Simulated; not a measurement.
# Re2C2I6, PBEsol: a self-consistent calculation at fixed positions

Program: an electronic-structure code (development build), plane waves with its own PAW datasets. The cell is a known structure type with other elements put in, at an estimated volume. It was generated, and needn't be a real material.

## Input

Lengths are in Å, energies in eV and positions fractional. Keys for the starting density, mixing and convergence are left out.

```yaml
crystal:
  lattice:
    - [7.420522, 0.0, 0.0]
    - [-3.710261, 6.426364, 0.0]
    - [0.0, -4.284237, 7.983714]
  atoms:
    - { symbol: Re, position: [0.0, 0.0, 0.0] }
    - { symbol: Re, position: [0.5, 0.0, 0.5] }
    - { symbol: C, position: [0.25, 0.5, 0.75] }
    - { symbol: C, position: [0.75, 0.5, 0.25] }
    - { symbol: I, position: [0.5181, 0.5, 0.75] }
    - { symbol: I, position: [0.25, 0.7681, 0.75] }
    - { symbol: I, position: [0.9819, 0.2319, 0.75] }
    - { symbol: I, position: [0.4819, 0.5, 0.25] }
    - { symbol: I, position: [0.75, 0.2319, 0.25] }
    - { symbol: I, position: [0.0181, 0.7681, 0.25] }
kpoints:
  mp_grid: { grid: [3, 3, 3], shift: [0.0, 0.0, 0.5] }
magnetization:
  spin_polarized: false
scf:
  occupations: { method: fermi_dirac }
  lower_state_search: "off"
hamiltonian:
  pseudopotentials: { kind: paw }
  xc: pbesol
basis:
  ecutwfc: 420
```

## Result

- Free energy: -66536.9293 eV per cell, -6653.6929 eV per atom (its zero depends on the PAW datasets)
- Energy extrapolated to zero smearing: -66536.5689 eV per cell
- Valence electrons: 140
- k-points at the start of the run: 6
- Spin: not polarised

Electrons near each atom are the smooth valence density's integral over a sphere (radii in Å: Re 1.40, C 1.06, I 1.40). The spheres may overlap, only waves up to 11 Å⁻¹ are summed, and the values aren't ionic charges.

| Atom | Electrons |
|---|---|
| Re 1 | 13.01 |
| Re 2 | 13.01 |
| C 3 | 4.02 |
| C 4 | 4.02 |
| I 5 | 15.14 |
| I 6 | 15.14 |
| I 7 | 15.14 |
| I 8 | 15.14 |
| I 9 | 15.14 |
| I 10 | 15.14 |

Long-wave Fourier components of the smooth valence density, as its integral over the cell times exp(-iG·r), in electrons:

| h k l | d, Å | Re | Im |
|---|---|---|---|
| 0 1 0 | 5.663 | -4.04 | 0.00 |
| 1 0 -1 | 5.663 | -4.04 | 0.00 |
| 1 -1 1 | 5.663 | -4.04 | 0.00 |
| 1 0 1 | 4.381 | 48.0 | 0.00 |
| 1 -1 -1 | 4.381 | 48.0 | 0.00 |
| 0 1 -2 | 4.381 | 48.0 | 0.00 |
| 0 0 2 | 3.992 | -58.3 | 0.00 |
| 1 1 -1 | 3.710 | -2.92 | 0.00 |
| 2 -1 0 | 3.710 | -2.92 | 0.00 |
| 1 -2 1 | 3.710 | -2.92 | 0.00 |
| 1 1 0 | 3.365 | 48.6 | 0.00 |
| 1 1 -2 | 3.365 | -48.6 | 0.00 |
| 2 -1 1 | 3.365 | -48.6 | 0.00 |
| 1 -2 0 | 3.365 | -48.6 | 0.00 |

This state isn't known to be the ground state.
